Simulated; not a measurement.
# NiAs2Sn7, PBE: a self-consistent calculation at fixed positions

Program: an electronic-structure code (development build), plane waves with its own PAW datasets. The cell is a crystal's, with a point defect. It was generated, and needn't be a real material.

## Input

Lengths are in Å, energies in eV and positions fractional. Keys for the starting density, mixing and convergence are left out.

```yaml
crystal:
  lattice:
    - [4.54969, 5.336631, 0.026267]
    - [4.400833, -5.208976, -0.085569]
    - [2.157558, -0.031476, -5.811378]
  atoms:
    - { symbol: Ni, position: [0.659693, 0.308923, 0.491081] }
    - { symbol: As, position: [0.203656, 0.191982, 0.096852] }
    - { symbol: As, position: [0.780421, 0.801534, 0.909278] }
    - { symbol: Sn, position: [0.982659, 0.976751, 0.014544] }
    - { symbol: Sn, position: [0.415124, 0.438083, 0.751005] }
    - { symbol: Sn, position: [0.585764, 0.624177, 0.241863] }
    - { symbol: Sn, position: [0.383049, 0.082515, 0.293922] }
    - { symbol: Sn, position: [0.898065, 0.605882, 0.739599] }
    - { symbol: Sn, position: [0.600534, 0.927041, 0.702552] }
    - { symbol: Sn, position: [0.065598, 0.385088, 0.304148] }
kpoints:
  mp_grid: { grid: [3, 3, 3], shift: [0.0, 0.0, 0.5] }
magnetization:
  spin_polarized: false
scf:
  occupations: { method: fermi_dirac }
  lower_state_search: "off"
hamiltonian:
  pseudopotentials: { kind: paw }
  xc: pbe
basis:
  ecutwfc: 420
```

## Result

- Free energy: -57701.1058 eV per cell, -5770.1106 eV per atom (its zero depends on the PAW datasets)
- Energy extrapolated to zero smearing: -57701.0137 eV per cell
- Valence electrons: 146
- k-points at the start of the run: 14
- Spin: not polarised

Electrons near each atom are the smooth valence density's integral over a sphere (radii in Å: Ni 1.38, As 1.40, Sn 1.40). The spheres may overlap, only waves up to 11 Å⁻¹ are summed, and the values aren't ionic charges.

| Atom | Electrons |
|---|---|
| Ni 1 | 17.58 |
| As 2 | 15.44 |
| As 3 | 16.12 |
| Sn 4 | 13.00 |
| Sn 5 | 12.35 |
| Sn 6 | 12.57 |
| Sn 7 | 12.62 |
| Sn 8 | 12.59 |
| Sn 9 | 12.58 |
| Sn 10 | 12.36 |

Long-wave Fourier components of the smooth valence density, as its integral over the cell times exp(-iG·r), in electrons:

| h k l | d, Å | Re | Im |
|---|---|---|---|
| 1 0 0 | 6.665 | -9.44 | 17.4 |
| 0 1 0 | 6.447 | -2.10 | -11.0 |
| 0 0 1 | 5.796 | 6.36 | -1.84 |
| 1 -1 0 | 5.270 | 33.0 | -9.83 |
| 1 0 1 | 5.106 | -0.70 | -13.2 |
| 0 1 1 | 5.097 | -4.53 | 15.4 |
| 1 1 0 | 4.183 | -26.2 | -0.82 |
| 1 1 1 | 4.164 | -43.9 | -0.20 |
| 1 -1 -1 | 3.942 | 43.0 | 10.9 |
| 1 0 -1 | 3.887 | 45.9 | -7.56 |
| 1 -1 1 | 3.858 | 41.5 | 9.51 |
| 0 1 -1 | 3.803 | 42.0 | 21.5 |
| 2 0 0 | 3.332 | 4.09 | -10.6 |
| 2 0 1 | 3.297 | -23.7 | 12.6 |

This state isn't known to be the ground state.
